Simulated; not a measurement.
# PtMn3, PBE: a self-consistent calculation at fixed positions

Program: an electronic-structure code (development build), plane waves with its own PAW datasets. The cell is strained, with displaced atoms. It was generated, and needn't be a real material.

## Input

Lengths are in Å, energies in eV and positions fractional. Keys for the starting density, mixing and convergence are left out.

```yaml
crystal:
  lattice:
    - [3.950076, -0.005613, 0.05911]
    - [-0.005613, 3.851571, -0.053437]
    - [0.05911, -0.053437, 3.835663]
  atoms:
    - { symbol: Pt, position: [0.007065, 0.012194, 0.995554] }
    - { symbol: Mn, position: [0.015676, 0.495949, 0.496364] }
    - { symbol: Mn, position: [0.502026, 0.99825, 0.499222] }
    - { symbol: Mn, position: [0.510281, 0.508771, 0.011847] }
kpoints:
  mp_grid: { grid: [5, 5, 5], shift: [0.0, 0.5, 0.5] }
magnetization:
  spin_polarized: false
scf:
  occupations: { method: fermi_dirac }
  lower_state_search: "off"
hamiltonian:
  pseudopotentials: { kind: paw }
  xc: pbe
basis:
  ecutwfc: 420
```

## Result

- Free energy: -24218.2924 eV per cell, -6054.5731 eV per atom (its zero depends on the PAW datasets)
- Energy extrapolated to zero smearing: -24218.1565 eV per cell
- Valence electrons: 63
- k-points at the start of the run: 63
- Spin: not polarised

Electrons near each atom are the smooth valence density's integral over a sphere (radii in Å: Pt 1.40, Mn 1.40). The spheres may overlap, only waves up to 11 Å⁻¹ are summed, and the values aren't ionic charges.

| Atom | Electrons |
|---|---|
| Pt 1 | 16.99 |
| Mn 2 | 14.44 |
| Mn 3 | 14.43 |
| Mn 4 | 14.43 |

Long-wave Fourier components of the smooth valence density, as the integral over the cell of the density times exp(-iG·r), in electrons:

| h k l | d, Å | Re | Im |
|---|---|---|---|
| 1 0 0 | 3.949 | 1.26 | -0.85 |
| 0 1 0 | 3.850 | 1.22 | -0.52 |
| 0 0 1 | 3.833 | 1.19 | -0.85 |
| 1 0 1 | 2.793 | 0.30 | 1.89 |
| 1 -1 0 | 2.760 | 0.21 | 1.69 |
| 0 1 -1 | 2.755 | 0.07 | -1.27 |
| 1 1 0 | 2.754 | 0.01 | -1.65 |
| 1 0 -1 | 2.710 | 0.11 | 0.20 |
| 0 1 1 | 2.680 | 0.08 | 1.09 |
| 1 -1 1 | 2.285 | 33.0 | -1.25 |
| 1 1 1 | 2.238 | 32.2 | -2.69 |
| 1 1 -1 | 2.235 | 32.2 | -2.34 |
| 1 -1 -1 | 2.197 | 31.6 | -0.86 |
| 2 0 0 | 1.974 | 27.9 | -3.11 |

This state isn't known to be the ground state. Spin polarisation was switched off, and a magnetic state may lie much lower.
